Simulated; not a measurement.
# Ga2Sc2S8Na, r2SCAN: a self-consistent calculation at fixed positions

Program: an electronic-structure code (development build), plane waves with its own PAW datasets. The cell is a crystal's, with a point defect. It was generated, and needn't be a real material.

## Input

Lengths are in Å, energies in eV and positions fractional. Keys for the starting density, mixing and convergence are left out.

```yaml
crystal:
  lattice:
    - [3.549621, 6.432447, 0.058321]
    - [-3.728058, 6.535468, -0.101416]
    - [0.127941, -0.019929, 6.319893]
  atoms:
    - { symbol: Ga, position: [0.675537, 0.643676, 0.391123] }
    - { symbol: Ga, position: [0.302331, 0.354596, 0.613204] }
    - { symbol: Sc, position: [0.500438, 0.498793, 0.018474] }
    - { symbol: Sc, position: [0.539585, 0.991573, 0.974875] }
    - { symbol: S, position: [0.651942, 0.669339, 0.747485] }
    - { symbol: S, position: [0.337363, 0.310361, 0.189859] }
    - { symbol: S, position: [0.311577, 0.81286, 0.217907] }
    - { symbol: S, position: [0.854037, 0.371253, 0.258383] }
    - { symbol: S, position: [0.802897, 0.814956, 0.210461] }
    - { symbol: S, position: [0.193784, 0.152188, 0.812299] }
    - { symbol: S, position: [0.179536, 0.625024, 0.792106] }
    - { symbol: S, position: [0.639847, 0.17149, 0.735701] }
    - { symbol: Na, position: [0.994251, 0.983336, 0.487848] }
kpoints:
  mp_grid: { grid: [3, 3, 3], shift: [0.5, 0.0, 0.5] }
magnetization:
  spin_polarized: false
scf:
  occupations: { method: fermi_dirac }
  lower_state_search: "off"
hamiltonian:
  pseudopotentials: { kind: paw }
  xc: r2scan
basis:
  ecutwfc: 500
```

## Result

- Free energy: -20607.6443 eV per cell, -1585.2034 eV per atom (its zero depends on the PAW datasets)
- Energy extrapolated to zero smearing: -20607.4821 eV per cell
- Valence electrons: 105
- k-points at the start of the run: 14
- Spin: not polarised

Electrons near each atom are the smooth valence density's integral over a sphere (radii in Å: Ga 1.40, Sc 1.40, S 1.32, Na 1.40). The spheres may overlap, only waves up to 11 Å⁻¹ are summed, and the values aren't ionic charges.

| Atom | Electrons |
|---|---|
| Ga 1 | 12.72 |
| Ga 2 | 12.31 |
| Sc 3 | 9.61 |
| Sc 4 | 9.91 |
| S 5 | 5.31 |
| S 6 | 5.24 |
| S 7 | 5.35 |
| S 8 | 5.54 |
| S 9 | 5.36 |
| S 10 | 5.17 |
| S 11 | 5.43 |
| S 12 | 5.45 |
| Na 13 | 8.30 |

Long-wave Fourier components of the smooth valence density, as its integral over the cell times exp(-iG·r), in electrons:

| h k l | d, Å | Re | Im |
|---|---|---|---|
| 1 1 0 | 6.482 | -6.94 | 1.78 |
| 0 1 0 | 6.418 | -8.32 | 1.63 |
| 0 0 1 | 6.316 | -0.96 | 0.05 |
| 1 0 0 | 6.268 | -21.2 | 0.54 |
| 0 1 -1 | 4.594 | -9.37 | -2.34 |
| 1 1 -1 | 4.536 | 12.9 | 5.47 |
| 1 0 1 | 4.525 | -3.76 | -4.64 |
| 1 1 1 | 4.511 | -15.3 | -0.78 |
| 0 1 1 | 4.414 | 14.8 | 1.69 |
| 1 0 -1 | 4.376 | -29.4 | 0.24 |
| 1 2 0 | 3.761 | 12.8 | 6.27 |
| 2 1 0 | 3.670 | 26.3 | -2.90 |
| 1 -1 0 | 3.635 | 26.2 | 2.06 |
| 1 2 -1 | 3.270 | -40.1 | -2.20 |

This state isn't known to be the ground state.
